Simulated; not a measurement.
# Li2Mn4O8, r2SCAN: a self-consistent calculation at fixed positions

Program: an electronic-structure code (development build), plane waves with its own PAW datasets. The cell matches entry 1514016 of the Crystallography Open Database, at 1.022 times its volume per atom.

## Input

Lengths are in Å, energies in eV and positions fractional. Keys for the starting density, mixing and convergence are left out.

```yaml
crystal:
  lattice:
    - [0.0, 4.15304738, 4.15304738]
    - [4.15304738, 0.0, 4.15304738]
    - [4.15304738, 4.15304738, 0.0]
  atoms:
    - { symbol: Li, position: [0.125, 0.125, 0.125] }
    - { symbol: Li, position: [0.875, 0.875, 0.875] }
    - { symbol: Mn, position: [0.5, 0.5, 0.5] }
    - { symbol: Mn, position: [0.0, 0.5, 0.5] }
    - { symbol: Mn, position: [0.5, 0.5, 0.0] }
    - { symbol: Mn, position: [0.5, 0.0, 0.5] }
    - { symbol: O, position: [0.263, 0.263, 0.263] }
    - { symbol: O, position: [0.289, 0.737, 0.737] }
    - { symbol: O, position: [0.263, 0.263, 0.711] }
    - { symbol: O, position: [0.737, 0.289, 0.737] }
    - { symbol: O, position: [0.711, 0.263, 0.263] }
    - { symbol: O, position: [0.737, 0.737, 0.737] }
    - { symbol: O, position: [0.263, 0.711, 0.263] }
    - { symbol: O, position: [0.737, 0.737, 0.289] }
kpoints:
  mp_grid: { grid: [4, 4, 4], shift: [0.0, 0.0, 0.0] }
magnetization:
  spin_polarized: false
scf:
  occupations: { method: fermi_dirac }
  lower_state_search: "off"
hamiltonian:
  pseudopotentials: { kind: paw }
  xc: r2scan
basis:
  ecutwfc: 500
```

## Result

- Free energy: -20576.0610 eV per cell, -1469.7186 eV per atom (its zero depends on the PAW datasets)
- Energy extrapolated to zero smearing: -20575.6369 eV per cell
- Valence electrons: 114
- k-points at the start of the run: 8
- Spin: not polarised

Electrons near each atom are the smooth valence density's integral over a sphere (radii in Å: Li 1.40, Mn 1.40, O 0.95). The spheres may overlap, only waves up to 11 Å⁻¹ are summed, and the values aren't ionic charges.

| Atom | Electrons |
|---|---|
| Li 1 | 3.40 |
| Li 2 | 3.40 |
| Mn 3 | 15.28 |
| Mn 4 | 15.28 |
| Mn 5 | 15.28 |
| Mn 6 | 15.28 |
| O 7 | 5.70 |
| O 8 | 5.70 |
| O 9 | 5.70 |
| O 10 | 5.70 |
| O 11 | 5.70 |
| O 12 | 5.70 |
| O 13 | 5.70 |
| O 14 | 5.70 |

Long-wave Fourier components of the smooth valence density, as its integral over the cell times exp(-iG·r), in electrons:

| h k l | d, Å | Re | Im |
|---|---|---|---|
| 0 0 1 | 4.795 | -27.1 | 0.00 |
| 0 1 0 | 4.795 | -27.1 | 0.00 |
| 1 0 0 | 4.795 | -27.1 | 0.00 |
| 1 1 1 | 4.795 | 27.1 | 0.00 |
| 0 1 -1 | 2.937 | 4.65 | 0.00 |
| 1 0 -1 | 2.937 | 4.65 | 0.00 |
| 1 1 2 | 2.937 | -4.65 | 0.00 |
| 1 -1 0 | 2.937 | 4.65 | 0.00 |
| 1 2 1 | 2.937 | -4.65 | 0.00 |
| 2 1 1 | 2.937 | -4.65 | 0.00 |
| 0 1 2 | 2.504 | -19.3 | 0.00 |
| 0 2 1 | 2.504 | -19.3 | 0.00 |
| 1 0 2 | 2.504 | -19.3 | 0.00 |
| 1 1 -1 | 2.504 | 19.3 | 0.00 |

This state isn't known to be the ground state.
